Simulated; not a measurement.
# Tb2Ge4, r2SCAN: a self-consistent calculation at fixed positions

Program: an electronic-structure code (development build), plane waves with its own PAW datasets. The cell is a known structure type with other elements put in, then strained and with its atoms displaced. It was generated, and needn't be a real material.

## Input

Lengths are in Å, energies in eV and positions fractional. Keys for the starting density, mixing and convergence are left out.

```yaml
crystal:
  lattice:
    - [3.923663, 0.033975, -0.01378]
    - [1.895029, -7.821974, 0.004337]
    - [0.013651, 0.005656, -3.935265]
  atoms:
    - { symbol: Tb, position: [0.034661, 0.804819, 0.73667] }
    - { symbol: Tb, position: [0.884072, 0.220207, 0.278736] }
    - { symbol: Ge, position: [0.755349, 0.498434, 0.754765] }
    - { symbol: Ge, position: [0.236588, 0.495071, 0.263796] }
    - { symbol: Ge, position: [0.457155, 0.114081, 0.735712] }
    - { symbol: Ge, position: [0.551991, 0.873135, 0.281087] }
kpoints:
  mp_grid: { grid: [5, 3, 5], shift: [0.0, 0.0, 0.0] }
magnetization:
  spin_polarized: false
scf:
  occupations: { method: fermi_dirac }
  lower_state_search: standard
hamiltonian:
  pseudopotentials: { kind: paw }
  xc: r2scan
basis:
  ecutwfc: 500
```

## Result

- Free energy: -37116.6545 eV per cell, -6186.1091 eV per atom (its zero depends on the PAW datasets)
- Energy extrapolated to zero smearing: -37116.5685 eV per cell
- Valence electrons: 94
- k-points at the start of the run: 38
- Spin: not polarised

Electrons near each atom are the smooth valence density's integral over a sphere (radii in Å: Tb 1.40, Ge 1.40). The spheres may overlap, only waves up to 11 Å⁻¹ are summed, and the values aren't ionic charges.

| Atom | Electrons |
|---|---|
| Tb 1 | 16.99 |
| Tb 2 | 16.90 |
| Ge 3 | 12.93 |
| Ge 4 | 12.91 |
| Ge 5 | 13.11 |
| Ge 6 | 13.12 |

Long-wave Fourier components of the smooth valence density, as its integral over the cell times exp(-iG·r), in electrons:

| h k l | d, Å | Re | Im |
|---|---|---|---|
| 0 1 0 | 7.838 | 1.94 | -0.48 |
| 0 0 1 | 3.935 | -7.49 | 0.39 |
| 0 2 0 | 3.919 | -0.28 | 4.77 |
| 1 0 0 | 3.821 | 3.84 | 6.80 |
| 1 1 0 | 3.791 | -3.13 | 2.92 |
| 0 1 -1 | 3.521 | 8.10 | -2.21 |
| 0 1 1 | 3.513 | -12.8 | 3.09 |
| 1 -1 0 | 3.163 | -15.4 | -0.94 |
| 1 2 0 | 3.112 | -17.9 | -1.46 |
| 0 2 -1 | 2.781 | -5.93 | -4.02 |
| 0 2 1 | 2.773 | 9.85 | 2.22 |
| 1 0 1 | 2.752 | -3.58 | 1.42 |
| 1 1 1 | 2.738 | -4.82 | -2.26 |
| 1 0 -1 | 2.731 | 3.75 | -2.19 |

This state isn't known to be the ground state.
